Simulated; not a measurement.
# As8B4Rb12, r2SCAN: a self-consistent calculation at fixed positions

Program: an electronic-structure code (development build), plane waves with its own PAW datasets. The cell is strained, with displaced atoms. It was generated, and needn't be a real material.

## Input

Lengths are in Å, energies in eV and positions fractional. Keys for the starting density, mixing and convergence are left out.

```yaml
crystal:
  lattice:
    - [9.499835, 9.288054, 0.292703]
    - [4.666077, -4.557264, -0.079865]
    - [3.282459, -0.184888, -9.083765]
  atoms:
    - { symbol: As, position: [0.050569, 0.653675, 0.646524] }
    - { symbol: As, position: [0.546437, 0.65419, 0.644622] }
    - { symbol: As, position: [0.176767, 0.907954, 0.848155] }
    - { symbol: As, position: [0.666874, 0.903615, 0.859026] }
    - { symbol: As, position: [0.451306, 0.34671, 0.356775] }
    - { symbol: As, position: [0.956534, 0.348331, 0.348531] }
    - { symbol: As, position: [0.325051, 0.102589, 0.13644] }
    - { symbol: As, position: [0.829254, 0.090056, 0.146081] }
    - { symbol: B, position: [0.107158, 0.775221, 0.753473] }
    - { symbol: B, position: [0.619133, 0.780181, 0.740904] }
    - { symbol: B, position: [0.389543, 0.22264, 0.251573] }
    - { symbol: B, position: [0.887064, 0.221457, 0.250905] }
    - { symbol: Rb, position: [0.077858, 0.8528, 0.247101] }
    - { symbol: Rb, position: [0.575952, 0.850122, 0.255861] }
    - { symbol: Rb, position: [0.419941, 0.150706, 0.756298] }
    - { symbol: Rb, position: [0.924339, 0.147851, 0.750291] }
    - { symbol: Rb, position: [0.17444, 0.242254, 0.514381] }
    - { symbol: Rb, position: [0.671348, 0.238671, 0.520388] }
    - { symbol: Rb, position: [0.380666, 0.653172, 0.981873] }
    - { symbol: Rb, position: [0.881539, 0.660888, 0.979073] }
    - { symbol: Rb, position: [0.329988, 0.755982, 0.479487] }
    - { symbol: Rb, position: [0.825855, 0.769446, 0.478456] }
    - { symbol: Rb, position: [0.123373, 0.354812, 0.012849] }
    - { symbol: Rb, position: [0.618048, 0.34458, 0.011303] }
kpoints:
  mp_grid: { grid: [2, 3, 2], shift: [0.5, 0.0, 0.0] }
magnetization:
  spin_polarized: false
scf:
  occupations: { method: fermi_dirac }
  lower_state_search: "off"
hamiltonian:
  pseudopotentials: { kind: paw }
  xc: r2scan
basis:
  ecutwfc: 500
```

## Result

- Free energy: -78889.4114 eV per cell, -3287.0588 eV per atom (its zero depends on the PAW datasets)
- Energy extrapolated to zero smearing: -78889.4114 eV per cell
- Valence electrons: 240
- k-points at the start of the run: 6
- Spin: not polarised

Electrons near each atom are the smooth valence density's integral over a sphere (radii in Å: As 1.40, B 1.15, Rb 1.40). The spheres may overlap, only waves up to 11 Å⁻¹ are summed, and the values aren't ionic charges.

| Atom | Electrons |
|---|---|
| As 1 | 14.46 |
| As 2 | 14.37 |
| As 3 | 14.39 |
| As 4 | 14.42 |
| As 5 | 14.41 |
| As 6 | 14.38 |
| As 7 | 14.32 |
| As 8 | 14.42 |
| B 9 | 3.27 |
| B 10 | 3.18 |
| B 11 | 3.09 |
| B 12 | 3.20 |
| Rb 13 | 7.47 |
| Rb 14 | 7.47 |
| Rb 15 | 7.47 |
| Rb 16 | 7.47 |
| Rb 17 | 7.47 |
| Rb 18 | 7.48 |
| Rb 19 | 7.48 |
| Rb 20 | 7.48 |
| Rb 21 | 7.47 |
| Rb 22 | 7.48 |
| Rb 23 | 7.48 |
| Rb 24 | 7.48 |

Long-wave Fourier components of the smooth valence density, as the integral over the cell of the density times exp(-iG·r), in electrons:

| h k l | d, Å | Re | Im |
|---|---|---|---|
| 1 0 0 | 12.988 | -0.75 | -1.76 |
| 0 0 1 | 9.099 | 0.88 | 0.76 |
| 1 0 1 | 8.320 | 1.09 | -1.55 |
| 1 0 -1 | 6.809 | -0.76 | 0.79 |
| 2 0 0 | 6.494 | 18.6 | -0.71 |
| 0 1 0 | 6.280 | 18.6 | 0.14 |
| 0 1 1 | 5.975 | -16.9 | -0.47 |
| 2 0 1 | 5.906 | 17.6 | 0.66 |
| 1 -1 0 | 5.734 | 1.67 | 1.45 |
| 1 1 1 | 5.658 | -0.58 | 0.59 |
| 1 1 0 | 5.578 | -1.18 | 1.40 |
| 1 -1 -1 | 5.224 | -1.89 | 0.20 |
| 2 0 -1 | 4.827 | -71.9 | 1.73 |
| 2 1 1 | 4.646 | -0.82 | 1.31 |

This state isn't known to be the ground state.
